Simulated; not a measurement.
# Cm4O4, r2SCAN: a self-consistent calculation at fixed positions

Program: an electronic-structure code (development build), plane waves with its own PAW datasets. The cell is strained, with displaced atoms. It was generated, and needn't be a real material.

## Input

Lengths are in Å, energies in eV and positions fractional. Keys for the starting density, mixing and convergence are left out.

```yaml
crystal:
  lattice:
    - [-2.356344, 5.113953, 2.366954]
    - [2.359012, -2.642765, 4.908152]
    - [2.569874, 2.701718, -0.075954]
  atoms:
    - { symbol: Cm, position: [0.955776, 0.050956, 0.94688] }
    - { symbol: Cm, position: [0.978652, 0.543403, 0.561853] }
    - { symbol: Cm, position: [0.475089, 0.702755, 0.699779] }
    - { symbol: Cm, position: [0.44781, 0.300715, 0.297887] }
    - { symbol: O, position: [0.212533, 0.437148, 0.893263] }
    - { symbol: O, position: [0.283961, 0.853777, 0.396078] }
    - { symbol: O, position: [0.732251, 0.146854, 0.612592] }
    - { symbol: O, position: [0.747184, 0.610087, 0.160218] }
kpoints:
  mp_grid: { grid: [3, 3, 5], shift: [0.5, 0.0, 0.0] }
magnetization:
  spin_polarized: false
scf:
  occupations: { method: methfessel_paxton, width: 0.0631 }
hamiltonian:
  pseudopotentials: { kind: paw }
  xc: r2scan
basis:
  ecutwfc: 500
```

## Result

- Free energy: -67060.7550 eV per cell, -8382.5944 eV per atom (its zero depends on the PAW datasets)
- Energy extrapolated to zero smearing: -67060.7562 eV per cell
- Valence electrons: 96
- k-points at the start of the run: 23
- Spin: not polarised

Electrons near each atom are the smooth valence density's integral over a sphere (radii in Å: Cm 1.40, O 0.95). The spheres may overlap, only waves up to 11 Å⁻¹ are summed, and the values aren't ionic charges.

| Atom | Electrons |
|---|---|
| Cm 1 | 15.59 |
| Cm 2 | 15.71 |
| Cm 3 | 15.98 |
| Cm 4 | 15.70 |
| O 5 | 5.83 |
| O 6 | 5.67 |
| O 7 | 5.63 |
| O 8 | 5.75 |

Long-wave Fourier components of the smooth valence density, as the integral over the cell of the density times exp(-iG·r), in electrons:

| h k l | d, Å | Re | Im |
|---|---|---|---|
| 0 1 0 | 5.929 | -12.0 | 0.84 |
| 1 0 0 | 5.653 | -0.37 | -0.79 |
| 1 -1 0 | 4.550 | 3.57 | 6.50 |
| 1 1 0 | 3.748 | 6.06 | 2.07 |
| 1 0 1 | 3.553 | 6.19 | 10.7 |
| 0 0 1 | 3.517 | -7.95 | 7.03 |
| 1 -1 1 | 3.219 | -3.45 | 2.47 |
| 0 1 1 | 3.029 | 0.25 | -5.27 |
| 0 1 -1 | 3.021 | 19.5 | -5.54 |
| 0 2 0 | 2.964 | 1.90 | -11.6 |
| 1 1 1 | 2.901 | 15.4 | 4.12 |
| 1 -2 0 | 2.860 | 11.8 | 14.2 |
| 2 0 0 | 2.827 | 16.0 | 14.3 |
| 2 -1 0 | 2.765 | -4.43 | 1.84 |

This state isn't known to be the ground state. Spin polarisation was switched off, and a magnetic state may lie much lower.
